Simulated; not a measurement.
# MgAlF5, PBE with spin-orbit coupling: a self-consistent calculation at fixed positions

Program: an electronic-structure code (development build), plane waves with its own PAW datasets. The cell is a known structure type with other elements put in, at an estimated volume, with no exact symmetry. It was generated, and needn't be a real material.

## Input

Lengths are in Å, energies in eV and positions fractional. Keys for the starting density, mixing and convergence are left out.

```yaml
crystal:
  lattice:
    - [-0.00432111, -0.03658637, 3.63275505]
    - [3.76091954, -3.17380106, 1.84355955]
    - [3.73212228, 3.13448962, -1.85242312]
  atoms:
    - { symbol: Mg, position: [0.976267, 0.9963, 0.008597] }
    - { symbol: Al, position: [0.999225, 0.492695, 0.493125] }
    - { symbol: F, position: [0.007026, 0.73865, 0.742127] }
    - { symbol: F, position: [0.969122, 0.264501, 0.256031] }
    - { symbol: F, position: [0.486788, 0.503598, 0.488511] }
    - { symbol: F, position: [0.714343, 0.787182, 0.205413] }
    - { symbol: F, position: [0.29158, 0.211657, 0.784366] }
kpoints:
  mp_grid: { grid: [6, 4, 4], shift: [0.5, 0.0, 0.0] }
magnetization:
  noncollinear: true
  spin_orbit: true
scf:
  occupations: { method: fermi_dirac }
hamiltonian:
  pseudopotentials: { kind: paw_fr }
  xc: pbe
basis:
  ecutwfc: 420
```

## Result

- Free energy: -6513.6083 eV per cell, -930.5155 eV per atom (its zero depends on the PAW datasets)
- Energy extrapolated to zero smearing: -6513.6083 eV per cell
- Valence electrons: 48
- k-points at the start of the run: 48
- Spin: spinor wavefunctions, with every site's spin moment under 0.01 μB

Electrons near each atom are the smooth valence density's integral over a sphere (radii in Å: Mg 1.40, Al 1.40, F 0.96). The spheres may overlap, only waves up to 11 Å⁻¹ are summed, and the values aren't ionic charges.

| Atom | Electrons |
|---|---|
| Mg 1 | 9.22 |
| Al 2 | 4.65 |
| F 3 | 6.77 |
| F 4 | 6.81 |
| F 5 | 6.82 |
| F 6 | 6.78 |
| F 7 | 6.78 |

Long-wave Fourier components of the smooth valence density, as its integral over the cell times exp(-iG·r), in electrons:

| h k l | d, Å | Re | Im |
|---|---|---|---|
| 0 1 0 | 4.834 | 2.45 | 0.32 |
| 0 0 1 | 4.784 | 3.09 | -0.84 |
| 0 1 1 | 3.746 | 14.3 | 0.63 |
| 1 0 -1 | 3.272 | -1.08 | 2.03 |
| 1 1 0 | 3.265 | 1.25 | 1.80 |
| 1 1 -1 | 3.171 | 10.4 | 2.50 |
| 0 1 -1 | 3.135 | 14.5 | 0.14 |
| 1 0 0 | 3.116 | 10.3 | 1.49 |
| 1 2 0 | 2.424 | -10.2 | 0.59 |
| 0 2 0 | 2.417 | -6.71 | 0.24 |
| 1 0 -2 | 2.417 | -10.2 | 1.52 |
| 1 -1 -1 | 2.404 | -9.84 | 0.36 |
| 0 0 2 | 2.392 | -6.69 | -0.64 |
| 1 1 1 | 2.387 | -10.1 | -0.56 |

This state isn't known to be the ground state.
